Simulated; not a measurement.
# Br8SbI3, r2SCAN: a self-consistent calculation at fixed positions

Program: an electronic-structure code (development build), plane waves with its own PAW datasets. The cell is a known structure type with other elements put in, at an estimated volume, with no exact symmetry. It was generated, and needn't be a real material.

## Input

Lengths are in Å, energies in eV and positions fractional. Keys for the starting density, mixing and convergence are left out.

```yaml
crystal:
  lattice:
    - [7.23694773, -0.20633666, -0.0563625]
    - [0.85838155, 7.23192354, -0.21031001]
    - [0.92882624, -0.16757666, 7.62836639]
  atoms:
    - { symbol: Br, position: [0.482635, 0.230668, 0.908438] }
    - { symbol: Br, position: [0.523425, 0.741106, 0.076914] }
    - { symbol: Br, position: [0.822681, 0.179054, 0.456275] }
    - { symbol: Br, position: [0.159211, 0.76228, 0.493524] }
    - { symbol: Br, position: [0.736442, 0.684246, 0.43594] }
    - { symbol: Br, position: [0.257857, 0.29256, 0.578459] }
    - { symbol: Sb, position: [0.98966, 0.483809, 0.518897] }
    - { symbol: I, position: [0.967136, 0.005127, 0.003233] }
    - { symbol: I, position: [0.677153, 0.178133, 0.131896] }
    - { symbol: I, position: [0.33803, 0.775421, 0.839503] }
    - { symbol: Br, position: [0.129519, 0.467572, 0.191072] }
    - { symbol: Br, position: [0.872563, 0.553643, 0.779825] }
kpoints:
  mp_grid: { grid: [3, 3, 3], shift: [0.5, 0.0, 0.0] }
magnetization:
  spin_polarized: false
scf:
  occupations: { method: fermi_dirac, width: 0.0596 }
  lower_state_search: "off"
hamiltonian:
  pseudopotentials: { kind: paw }
  xc: r2scan
basis:
  ecutwfc: 500
```

## Result

- Free energy: -51424.8499 eV per cell, -4285.4042 eV per atom (its zero depends on the PAW datasets)
- Energy extrapolated to zero smearing: -51424.8499 eV per cell
- Valence electrons: 122
- k-points at the start of the run: 14
- Spin: not polarised

Electrons near each atom are the smooth valence density's integral over a sphere (radii in Å: Br 1.40, Sb 1.40, I 1.40). The spheres may overlap, only waves up to 11 Å⁻¹ are summed, and the values aren't ionic charges.

| Atom | Electrons |
|---|---|
| Br 1 | 6.16 |
| Br 2 | 6.14 |
| Br 3 | 6.10 |
| Br 4 | 6.17 |
| Br 5 | 6.21 |
| Br 6 | 6.18 |
| Sb 7 | 13.63 |
| I 8 | 15.17 |
| I 9 | 15.23 |
| I 10 | 15.07 |
| Br 11 | 6.11 |
| Br 12 | 6.47 |

Long-wave Fourier components of the smooth valence density, as its integral over the cell times exp(-iG·r), in electrons:

| h k l | d, Å | Re | Im |
|---|---|---|---|
| 0 0 1 | 7.628 | 11.5 | 2.29 |
| 0 1 0 | 7.248 | -1.09 | 0.71 |
| 1 0 0 | 7.161 | 15.0 | 5.01 |
| 1 0 1 | 5.557 | 0.37 | 1.81 |
| 0 1 -1 | 5.382 | 44.4 | 3.40 |
| 1 1 0 | 5.353 | 10.6 | 4.37 |
| 0 1 1 | 5.136 | 14.1 | -4.98 |
| 1 0 -1 | 4.939 | -34.6 | 4.74 |
| 1 -1 0 | 4.869 | -25.5 | 8.83 |
| 1 1 1 | 4.496 | 43.5 | 3.46 |
| 1 -1 1 | 4.329 | 14.1 | 4.85 |
| 1 1 -1 | 4.276 | 16.2 | 7.01 |
| 1 -1 -1 | 3.912 | -0.73 | 6.43 |
| 0 0 2 | 3.814 | 25.3 | -3.01 |

This state isn't known to be the ground state.
